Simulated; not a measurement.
# F6KRb2Bi, r2SCAN: a self-consistent calculation at fixed positions

Program: an electronic-structure code (development build), plane waves with its own PAW datasets. The cell is strained, with displaced atoms. It was generated, and needn't be a real material.

## Input

Lengths are in Å, energies in eV and positions fractional. Keys for the starting density, mixing and convergence are left out.

```yaml
crystal:
  lattice:
    - [0.041349, 4.615355, 4.617361]
    - [4.618968, 0.081996, 4.576713]
    - [4.72021, 4.675949, -0.019245]
  atoms:
    - { symbol: F, position: [0.745019, 0.249591, 0.246743] }
    - { symbol: F, position: [0.250486, 0.752672, 0.25769] }
    - { symbol: F, position: [0.238515, 0.78536, 0.72321] }
    - { symbol: F, position: [0.762907, 0.23287, 0.75226] }
    - { symbol: F, position: [0.229643, 0.247643, 0.742247] }
    - { symbol: F, position: [0.811488, 0.725511, 0.20231] }
    - { symbol: K, position: [0.513734, 0.509785, 0.470059] }
    - { symbol: Rb, position: [0.244354, 0.22969, 0.262512] }
    - { symbol: Rb, position: [0.764174, 0.739675, 0.766716] }
    - { symbol: Bi, position: [0.028716, 0.996267, 0.008099] }
kpoints:
  mp_grid: { grid: [4, 4, 4], shift: [0.0, 0.0, 0.5] }
magnetization:
  spin_polarized: false
scf:
  occupations: { method: fermi_dirac }
  lower_state_search: "off"
hamiltonian:
  pseudopotentials: { kind: paw }
  xc: r2scan
basis:
  ecutwfc: 500
```

## Result

- Free energy: -25377.9046 eV per cell, -2537.7905 eV per atom (its zero depends on the PAW datasets)
- Energy extrapolated to zero smearing: -25377.9046 eV per cell
- Valence electrons: 84
- k-points at the start of the run: 32
- Spin: not polarised

Electrons near each atom are the smooth valence density's integral over a sphere (radii in Å: F 0.96, K 1.40, Rb 1.40, Bi 1.40). The spheres may overlap, only waves up to 11 Å⁻¹ are summed, and the values aren't ionic charges.

| Atom | Electrons |
|---|---|
| F 1 | 6.72 |
| F 2 | 6.75 |
| F 3 | 6.70 |
| F 4 | 6.69 |
| F 5 | 6.74 |
| F 6 | 6.72 |
| K 7 | 8.08 |
| Rb 8 | 7.43 |
| Rb 9 | 7.43 |
| Bi 10 | 12.65 |

Long-wave Fourier components of the smooth valence density, as its integral over the cell times exp(-iG·r), in electrons:

| h k l | d, Å | Re | Im |
|---|---|---|---|
| 0 0 1 | 5.404 | 5.06 | -1.70 |
| 1 1 1 | 5.374 | 3.17 | -2.36 |
| 1 0 0 | 5.311 | 9.15 | -1.81 |
| 0 1 0 | 5.248 | 6.08 | 0.53 |
| 0 1 1 | 4.647 | 17.5 | 4.16 |
| 1 1 0 | 4.606 | 18.3 | -3.64 |
| 1 0 1 | 4.603 | 17.7 | 3.10 |
| 1 1 2 | 3.322 | 10.9 | 0.62 |
| 1 0 -1 | 3.293 | 12.8 | 1.66 |
| 2 1 1 | 3.264 | 11.4 | -2.07 |
| 1 2 1 | 3.250 | 11.6 | -2.42 |
| 0 1 -1 | 3.248 | 10.8 | -1.15 |
| 1 -1 0 | 3.221 | 10.6 | -6.12 |
| 0 1 2 | 2.830 | 4.76 | -0.60 |

This state isn't known to be the ground state.
